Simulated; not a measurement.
# P3InCa, a composed functional: a self-consistent calculation at fixed positions

Program: an electronic-structure code (development build), plane waves with its own PAW datasets. The cell is a known structure type with other elements put in, then strained and with its atoms displaced. It was generated, and needn't be a real material.

## Input

Lengths are in Å, energies in eV and positions fractional. Keys for the starting density, mixing and convergence are left out.

```yaml
crystal:
  lattice:
    - [4.785894, 0.123004, 0.040177]
    - [0.123004, 4.910833, -0.081433]
    - [0.040177, -0.081433, 4.835527]
  atoms:
    - { symbol: P, position: [0.519002, 0.487874, 0.004533] }
    - { symbol: P, position: [0.990128, 0.537214, 0.465787] }
    - { symbol: P, position: [0.466872, 0.030734, 0.536909] }
    - { symbol: In, position: [0.562445, 0.537396, 0.515603] }
    - { symbol: Ca, position: [0.955629, 0.029084, 0.053031] }
kpoints:
  mp_grid: { grid: [2, 2, 2], shift: [0, 0, 0] }
magnetization:
  spin_polarized: false
scf:
  occupations: { method: fermi_dirac, width: 0.0108 }
hamiltonian:
  pseudopotentials: { kind: paw }
  xc:
    exchange: pbe
    correlation: pbe
    exx: { coeff: 0.439, omega: 0.273 }
basis:
  ecutwfc: 420
```

## Result

The hybrid ran on the mesh above. Its free energy and density were then corrected to a 4×4×4 mesh, by adding the change that a PBE run showed between the two meshes.

- Free energy: -9688.2895 eV per cell, -1937.6579 eV per atom (its zero depends on the PAW datasets)
- Valence electrons: 38
- k-points at the start of the run: 8
- Spin: not polarised

Electrons near each atom are the smooth valence density's integral over a sphere (radii in Å: P 1.39, In 1.40, Ca 1.40). The spheres may overlap, only waves up to 11 Å⁻¹ are summed, and the values aren't ionic charges.

| Atom | Electrons |
|---|---|
| P 1 | 4.38 |
| P 2 | 4.68 |
| P 3 | 4.31 |
| In 4 | 12.15 |
| Ca 5 | 8.24 |

Long-wave Fourier components of the smooth valence density, as its integral over the cell times exp(-iG·r), in electrons:

| h k l | d, Å | Re | Im |
|---|---|---|---|
| 0 1 0 | 4.904 | -5.97 | 0.86 |
| 0 0 1 | 4.833 | -6.28 | -1.55 |
| 1 0 0 | 4.781 | -5.45 | 5.87 |
| 1 1 0 | 3.514 | 10.7 | -4.17 |
| 0 1 -1 | 3.502 | 11.9 | -1.61 |
| 1 0 1 | 3.430 | 11.2 | -4.68 |
| 0 1 1 | 3.385 | 11.0 | -4.95 |
| 1 0 -1 | 3.369 | 10.4 | 2.57 |
| 1 -1 0 | 3.339 | 11.4 | -0.57 |
| 1 1 -1 | 2.857 | 3.00 | 5.67 |
| 1 1 1 | 2.827 | 4.32 | 3.18 |
| 1 -1 1 | 2.794 | 2.39 | 3.14 |
| 1 -1 -1 | 2.702 | 0.30 | 4.72 |
| 0 2 0 | 2.452 | 12.5 | -5.12 |

This state isn't known to be the ground state.
